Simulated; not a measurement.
# Ag2P8, PBE: a self-consistent calculation at fixed positions

Program: an electronic-structure code (development build), plane waves with its own PAW datasets. The cell is a known structure type with other elements put in, at an estimated volume. It was generated, and needn't be a real material.

## Input

Lengths are in Å, energies in eV and positions fractional. Keys for the starting density, mixing and convergence are left out.

```yaml
crystal:
  lattice:
    - [5.413219, 0.0, 0.0]
    - [2.706609, -5.674557, 0.0]
    - [2.090218, 0.0, -5.549176]
  atoms:
    - { symbol: Ag, position: [0.06241, 0.87518, 0.75] }
    - { symbol: Ag, position: [0.93759, 0.12482, 0.25] }
    - { symbol: P, position: [0.36236, 0.82282, 0.32203] }
    - { symbol: P, position: [0.81482, 0.82282, 0.17797] }
    - { symbol: P, position: [0.63764, 0.17718, 0.67797] }
    - { symbol: P, position: [0.18518, 0.17718, 0.82203] }
    - { symbol: P, position: [0.49503, 0.5577, 0.81004] }
    - { symbol: P, position: [0.94727, 0.5577, 0.68996] }
    - { symbol: P, position: [0.50497, 0.4423, 0.18996] }
    - { symbol: P, position: [0.05273, 0.4423, 0.31004] }
kpoints:
  mp_grid: { grid: [4, 3, 3], shift: [0.5, 0.5, 0.0] }
magnetization:
  spin_polarized: false
scf:
  occupations: { method: fermi_dirac }
  lower_state_search: "off"
hamiltonian:
  pseudopotentials: { kind: paw }
  xc: pbe
basis:
  ecutwfc: 420
```

## Result

- Free energy: -21223.5736 eV per cell, -2122.3574 eV per atom (its zero depends on the PAW datasets)
- Energy extrapolated to zero smearing: -21223.5256 eV per cell
- Valence electrons: 78
- k-points at the start of the run: 18
- Spin: not polarised

Electrons near each atom are the smooth valence density's integral over a sphere (radii in Å: Ag 1.40, P 1.39). The spheres may overlap, only waves up to 11 Å⁻¹ are summed, and the values aren't ionic charges.

| Atom | Electrons |
|---|---|
| Ag 1 | 18.55 |
| Ag 2 | 18.55 |
| P 3 | 4.66 |
| P 4 | 4.66 |
| P 5 | 4.66 |
| P 6 | 4.66 |
| P 7 | 4.70 |
| P 8 | 4.70 |
| P 9 | 4.70 |
| P 10 | 4.70 |

Long-wave Fourier components of the smooth valence density, as its integral over the cell times exp(-iG·r), in electrons:

| h k l | d, Å | Re | Im |
|---|---|---|---|
| 0 1 0 | 5.675 | 16.4 | 0.00 |
| 1 0 0 | 4.626 | 27.1 | 0.00 |
| 1 1 0 | 4.626 | 27.1 | 0.00 |
| 1 0 1 | 4.298 | 9.43 | 0.00 |
| 1 1 1 | 4.298 | -9.44 | 0.00 |
| 0 1 1 | 3.967 | -15.6 | 0.00 |
| 0 1 -1 | 3.967 | 15.6 | 0.00 |
| 1 0 -1 | 3.097 | -10.3 | 0.00 |
| 1 1 -1 | 3.097 | 10.3 | 0.00 |
| 1 2 0 | 3.031 | 10.4 | 0.00 |
| 1 -1 0 | 3.031 | 10.4 | 0.00 |
| 1 2 1 | 2.933 | -29.5 | 0.00 |
| 1 -1 1 | 2.933 | 29.5 | 0.00 |
| 0 2 0 | 2.837 | 0.79 | 0.00 |

This state isn't known to be the ground state.
